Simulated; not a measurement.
# Al2Ca, r2SCAN: a self-consistent calculation at fixed positions

Program: an electronic-structure code (development build), plane waves with its own PAW datasets. The cell is a known structure type with other elements put in, at an estimated volume. It was generated, and needn't be a real material.

## Input

Lengths are in Å, energies in eV and positions fractional. Keys for the starting density, mixing and convergence are left out.

```yaml
crystal:
  lattice:
    - [4.322948, 0.0, 0.0]
    - [-2.161474, 3.743783, 0.0]
    - [0.0, 0.0, 4.100298]
  atoms:
    - { symbol: Al, position: [0.3333, 0.6667, 0.5] }
    - { symbol: Al, position: [0.6666, 0.3333, 0.5] }
    - { symbol: Ca, position: [0.0, 0.0, 0.0] }
kpoints:
  mp_grid: { grid: [5, 5, 5], shift: [0.0, 0.0, 0.0] }
magnetization:
  spin_polarized: false
scf:
  occupations: { method: fermi_dirac }
  lower_state_search: "off"
hamiltonian:
  pseudopotentials: { kind: paw }
  xc: r2scan
basis:
  ecutwfc: 500
```

## Result

- Free energy: -2903.1679 eV per cell, -967.7226 eV per atom (its zero depends on the PAW datasets)
- Energy extrapolated to zero smearing: -2903.1500 eV per cell
- Valence electrons: 16
- k-points at the start of the run: 27
- Spin: not polarised

Electrons near each atom are the smooth valence density's integral over a sphere (radii in Å: Al 1.40, Ca 1.40). The spheres may overlap, only waves up to 11 Å⁻¹ are summed, and the values aren't ionic charges.

| Atom | Electrons |
|---|---|
| Al 1 | 2.23 |
| Al 2 | 2.23 |
| Ca 3 | 8.46 |

Long-wave Fourier components of the smooth valence density, as the integral over the cell of the density times exp(-iG·r), in electrons:

| h k l | d, Å | Re | Im |
|---|---|---|---|
| 0 0 1 | 4.100 | 4.40 | 0.00 |
| 0 1 0 | 3.744 | 5.50 | 0.00 |
| 1 0 0 | 3.744 | 5.50 | 0.00 |
| 1 -1 0 | 3.744 | 5.50 | 0.00 |
| 0 1 1 | 2.765 | 5.53 | 0.00 |
| 0 1 -1 | 2.765 | 5.53 | 0.00 |
| 1 0 1 | 2.765 | 5.53 | 0.00 |
| 1 0 -1 | 2.765 | 5.53 | 0.00 |
| 1 -1 1 | 2.765 | 5.53 | 0.00 |
| 1 -1 -1 | 2.765 | 5.53 | 0.00 |
| 1 1 0 | 2.162 | 3.71 | 0.00 |
| 1 -2 0 | 2.162 | 3.71 | 0.00 |
| 2 -1 0 | 2.162 | 3.71 | 0.00 |
| 0 0 2 | 2.050 | 3.71 | 0.00 |

This state isn't known to be the ground state.
